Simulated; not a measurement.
# Ni2Se2Tl, PBE +U: a self-consistent calculation at fixed positions

Program: an electronic-structure code (development build), plane waves with its own PAW datasets. The cell is a known structure type with other elements put in, at an estimated volume. It was generated, and needn't be a real material.

## Input

Lengths are in Å, energies in eV and positions fractional. Keys for the starting density, mixing and convergence are left out.

```yaml
crystal:
  lattice:
    - [0.0, 3.943998, 0.0]
    - [3.943998, 0.0, 0.0]
    - [1.971999, 1.971999, -6.640936]
  atoms:
    - { symbol: Ni, position: [0.75, 0.25, 0.5], spin: 2, spin_axis: [0.22179, 0.62684, -0.74691] }
    - { symbol: Ni, position: [0.25, 0.75, 0.5], spin: 2, spin_axis: [-0.2771, 0.22896, 0.93316] }
    - { symbol: Se, position: [0.36, 0.36, 0.28] }
    - { symbol: Se, position: [0.64, 0.64, 0.72] }
    - { symbol: Tl, position: [0.0, 0.0, 0.0] }
kpoints:
  mp_grid: { grid: [5, 5, 3], shift: [0.0, 0.0, 0.5] }
magnetization:
  noncollinear: true
  spin_orbit: false
scf:
  occupations: { method: fermi_dirac }
hamiltonian:
  pseudopotentials: { kind: paw }
  xc: pbe
  hubbard:
    sites: [{ species: Ni, l: d, u_eff: 3.89 }]
    projectors: all-electron-ortho-atomic
basis:
  ecutwfc: 420
```

## Result

- Free energy: -34059.7268 eV per cell, -6811.9454 eV per atom (its zero depends on the PAW datasets)
- Energy extrapolated to zero smearing: -34059.6916 eV per cell
- Valence electrons: 81
- k-points at the start of the run: 75
- Spin: spinor wavefunctions
- Total spin moment of the cell: about (0.0, 0.0, 0.0) μB

Electrons near each atom are the smooth valence density's integral over a sphere (radii in Å: Ni 1.38, Se 1.40, Tl 1.40). The spheres may overlap, only waves up to 11 Å⁻¹ are summed, and the values aren't ionic charges. The spin moments are the program's own, under a smooth weight round each atom that overlaps its neighbours', so an atom can show some of a neighbour's spin and they needn't add up to the total.

| Atom | Electrons | Spin moment (x, y, z), μB |
|---|---|---|
| Ni 1 | 17.53 | 0.25, 0.20, -0.84 |
| Ni 2 | 17.53 | -0.25, -0.20, 0.84 |
| Se 3 | 15.10 | 0.00, 0.00, -0.01 |
| Se 4 | 15.10 | 0.00, 0.00, 0.01 |
| Tl 5 | 11.18 | 0.00, 0.00, 0.00 |

Eigenvalues of the Hubbard occupation matrices (spin and orbital together):

- Ni 1 3d: 0.14 0.89 0.94 0.95 0.96 0.97 0.98 0.98 0.98 0.99
- Ni 2 3d: 0.14 0.89 0.94 0.95 0.96 0.97 0.98 0.98 0.98 0.99

Long-wave Fourier components of the smooth valence density, as the integral over the cell of the density times exp(-iG·r), in electrons:

| h k l | d, Å | Re | Im |
|---|---|---|---|
| 0 0 1 | 6.641 | -28.0 | 0.00 |
| 0 1 0 | 3.781 | -7.25 | 0.00 |
| 0 1 1 | 3.781 | -7.34 | 0.00 |
| 1 0 0 | 3.781 | -7.30 | 0.00 |
| 1 0 1 | 3.781 | -7.31 | 0.00 |
| 0 0 2 | 3.321 | 14.5 | 0.00 |
| 0 1 2 | 2.945 | 25.6 | 0.00 |
| 0 1 -1 | 2.945 | 25.5 | 0.00 |
| 1 0 2 | 2.945 | 25.6 | 0.00 |
| 1 0 -1 | 2.945 | 25.6 | 0.00 |
| 1 1 1 | 2.789 | 0.87 | 0.00 |
| 1 -1 0 | 2.789 | 0.86 | 0.00 |
| 1 1 0 | 2.571 | 27.3 | 0.00 |
| 1 1 2 | 2.571 | 27.1 | 0.00 |

This state isn't known to be the ground state.
